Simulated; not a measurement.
# I4, PBE: a self-consistent calculation at fixed positions

Program: an electronic-structure code (development build), plane waves with its own PAW datasets. The cell is disordered. It was generated, and needn't be a real material.

## Input

Lengths are in Å, energies in eV and positions fractional. Keys for the starting density, mixing and convergence are left out.

```yaml
crystal:
  lattice:
    - [6.842864, -0.378946, -0.03274]
    - [-0.560854, 4.493901, -1.324285]
    - [-0.9087, -0.001387, 5.835214]
  atoms:
    - { symbol: I, position: [0.715204, 0.923564, 0.973773] }
    - { symbol: I, position: [0.957927, 0.524806, 0.511568] }
    - { symbol: I, position: [0.224813, 0.245548, 0.952464] }
    - { symbol: I, position: [0.414726, 0.94532, 0.423134] }
kpoints:
  mp_grid: { grid: [3, 4, 3], shift: [0.0, 0.0, 0.5] }
magnetization:
  spin_polarized: false
scf:
  occupations: { method: fermi_dirac }
  lower_state_search: "off"
hamiltonian:
  pseudopotentials: { kind: paw }
  xc: pbe
basis:
  ecutwfc: 420
```

## Result

- Free energy: -30049.9028 eV per cell, -7512.4757 eV per atom (its zero depends on the PAW datasets)
- Energy extrapolated to zero smearing: -30049.7813 eV per cell
- Valence electrons: 68
- k-points at the start of the run: 19
- Spin: not polarised

Electrons near each atom are the smooth valence density's integral over a sphere (radii in Å: I 1.40). The spheres may overlap, only waves up to 11 Å⁻¹ are summed, and the values aren't ionic charges.

| Atom | Electrons |
|---|---|
| I 1 | 14.87 |
| I 2 | 14.88 |
| I 3 | 14.87 |
| I 4 | 14.86 |

Long-wave Fourier components of the smooth valence density, as its integral over the cell times exp(-iG·r), in electrons:

| h k l | d, Å | Re | Im |
|---|---|---|---|
| 1 0 0 | 6.599 | 0.71 | -3.86 |
| 0 0 1 | 5.573 | 0.84 | 0.95 |
| 1 0 -1 | 4.790 | -1.88 | -3.59 |
| 0 1 0 | 4.444 | 11.2 | -0.60 |
| 1 -1 0 | 4.134 | -8.08 | 6.21 |
| 0 1 -1 | 4.114 | 8.60 | -7.48 |
| 1 0 1 | 3.871 | -4.74 | 8.36 |
| 1 -1 1 | 3.569 | 31.2 | 27.2 |
| 1 1 -1 | 3.418 | 4.51 | 17.1 |
| 1 1 0 | 3.358 | -35.8 | -3.27 |
| 2 0 0 | 3.300 | -5.58 | 7.01 |
| 2 0 -1 | 3.148 | -37.9 | -14.7 |
| 1 -1 -1 | 3.118 | 33.5 | 9.65 |
| 0 1 1 | 3.063 | 14.6 | -13.4 |

This state isn't known to be the ground state.
